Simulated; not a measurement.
# Pt3Sc, a composed functional: a self-consistent calculation at fixed positions

Program: an electronic-structure code (development build), plane waves with its own PAW datasets. The cell is a known structure type with other elements put in, at an estimated volume. It was generated, and needn't be a real material.

## Input

Lengths are in Å, energies in eV and positions fractional. Keys for the starting density, mixing and convergence are left out.

```yaml
crystal:
  lattice:
    - [3.942816, 0.0, 0.0]
    - [0.0, 3.942816, 0.0]
    - [0.0, 0.0, 3.942816]
  atoms:
    - { symbol: Pt, position: [0.0, 0.5, 0.5] }
    - { symbol: Pt, position: [0.5, 0.0, 0.5] }
    - { symbol: Pt, position: [0.5, 0.5, 0.0] }
    - { symbol: Sc, position: [0.0, 0.0, 0.0] }
kpoints:
  mp_grid: { grid: [5, 5, 5], shift: [0.0, 0.0, 0.0] }
magnetization:
  spin_polarized: false
scf:
  occupations: { method: tetrahedron }
  lower_state_search: "off"
hamiltonian:
  pseudopotentials: { kind: paw }
  xc: { exchange: rpw86, correlation: pbe }
basis:
  ecutwfc: 420
```

## Result

- Free energy: -39963.1368 eV per cell, -9990.7842 eV per atom (its zero depends on the PAW datasets)
- Valence electrons: 65
- k-points at the start of the run: 10
- Spin: not polarised

Electrons near each atom are the smooth valence density's integral over a sphere (radii in Å: Pt 1.40, Sc 1.40). The spheres may overlap, only waves up to 11 Å⁻¹ are summed, and the values aren't ionic charges.

| Atom | Electrons |
|---|---|
| Pt 1 | 17.16 |
| Pt 2 | 17.16 |
| Pt 3 | 17.16 |
| Sc 4 | 9.93 |

Long-wave Fourier components of the smooth valence density, as its integral over the cell times exp(-iG·r), in electrons:

| h k l | d, Å | Re | Im |
|---|---|---|---|
| 0 0 1 | 3.943 | -5.53 | 0.00 |
| 0 1 0 | 3.943 | -5.53 | 0.00 |
| 1 0 0 | 3.943 | -5.53 | 0.00 |
| 0 1 1 | 2.788 | -4.17 | 0.00 |
| 0 1 -1 | 2.788 | -4.17 | 0.00 |
| 1 0 1 | 2.788 | -4.17 | 0.00 |
| 1 0 -1 | 2.788 | -4.17 | 0.00 |
| 1 1 0 | 2.788 | -4.17 | 0.00 |
| 1 -1 0 | 2.788 | -4.17 | 0.00 |
| 1 1 1 | 2.276 | 28.2 | 0.00 |
| 1 1 -1 | 2.276 | 28.2 | 0.00 |
| 1 -1 1 | 2.276 | 28.2 | 0.00 |
| 1 -1 -1 | 2.276 | 28.2 | 0.00 |
| 0 0 2 | 1.971 | 22.6 | 0.00 |

This state isn't known to be the ground state.
